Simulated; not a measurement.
# Ni2Si2O6, r2SCAN: a self-consistent calculation at fixed positions

Program: an electronic-structure code (development build), plane waves with its own PAW datasets. The cell is a known structure type with other elements put in, at an estimated volume. It was generated, and needn't be a real material.

## Input

Lengths are in Å, energies in eV and positions fractional. Keys for the starting density, mixing and convergence are left out.

```yaml
crystal:
  lattice:
    - [4.900105, 0.0, 0.0]
    - [-2.450053, 4.243619, 0.0]
    - [0.0, -2.829076, 5.115495]
  atoms:
    - { symbol: Ni, position: [0.0, 0.0, 0.0] }
    - { symbol: Ni, position: [0.5, 0.0, 0.5] }
    - { symbol: Si, position: [0.25, 0.5, 0.75] }
    - { symbol: Si, position: [0.75, 0.5, 0.25] }
    - { symbol: O, position: [0.54838, 0.5, 0.75] }
    - { symbol: O, position: [0.25, 0.79838, 0.75] }
    - { symbol: O, position: [0.95162, 0.20162, 0.75] }
    - { symbol: O, position: [0.45162, 0.5, 0.25] }
    - { symbol: O, position: [0.75, 0.20162, 0.25] }
    - { symbol: O, position: [0.04838, 0.79838, 0.25] }
kpoints:
  mp_grid: { grid: [5, 5, 4], shift: [0.0, 0.0, 0.5] }
magnetization:
  spin_polarized: false
scf:
  occupations: { method: cold, width: 0.0123 }
  lower_state_search: "off"
hamiltonian:
  pseudopotentials: { kind: paw }
  xc: r2scan
total_charge: -2
basis:
  ecutwfc: 500
```

## Result

- Free energy: -16358.8416 eV per cell, -1635.8842 eV per atom (its zero depends on the PAW datasets)
- Energy extrapolated to zero smearing: -16358.8415 eV per cell
- Valence electrons: 82
- k-points at the start of the run: 30
- Spin: not polarised

Electrons near each atom are the smooth valence density's integral over a sphere (radii in Å: Ni 1.38, Si 1.40, O 0.95). The spheres may overlap, only waves up to 11 Å⁻¹ are summed, and the values aren't ionic charges.

| Atom | Electrons |
|---|---|
| Ni 1 | 17.69 |
| Ni 2 | 17.69 |
| Si 3 | 8.87 |
| Si 4 | 8.87 |
| O 5 | 6.02 |
| O 6 | 6.02 |
| O 7 | 6.02 |
| O 8 | 6.02 |
| O 9 | 6.02 |
| O 10 | 6.02 |

Long-wave Fourier components of the smooth valence density, as its integral over the cell times exp(-iG·r), in electrons:

| h k l | d, Å | Re | Im |
|---|---|---|---|
| 0 1 0 | 3.713 | 22.7 | 0.00 |
| 1 0 -1 | 3.713 | 22.7 | 0.00 |
| 1 -1 1 | 3.713 | 22.7 | 0.00 |
| 0 1 -2 | 2.846 | 32.1 | 0.00 |
| 1 0 1 | 2.846 | 32.1 | 0.00 |
| 1 -1 -1 | 2.846 | 32.1 | 0.00 |
| 0 0 2 | 2.558 | -0.56 | 0.00 |
| 1 1 -1 | 2.450 | 14.3 | 0.00 |
| 1 -2 1 | 2.450 | 14.3 | 0.00 |
| 2 -1 0 | 2.450 | 14.3 | 0.00 |
| 1 1 -2 | 2.210 | -17.4 | 0.00 |
| 1 -2 0 | 2.210 | -17.4 | 0.00 |
| 1 -2 2 | 2.210 | 17.4 | 0.00 |
| 1 1 0 | 2.210 | 17.4 | 0.00 |

This state isn't known to be the ground state.
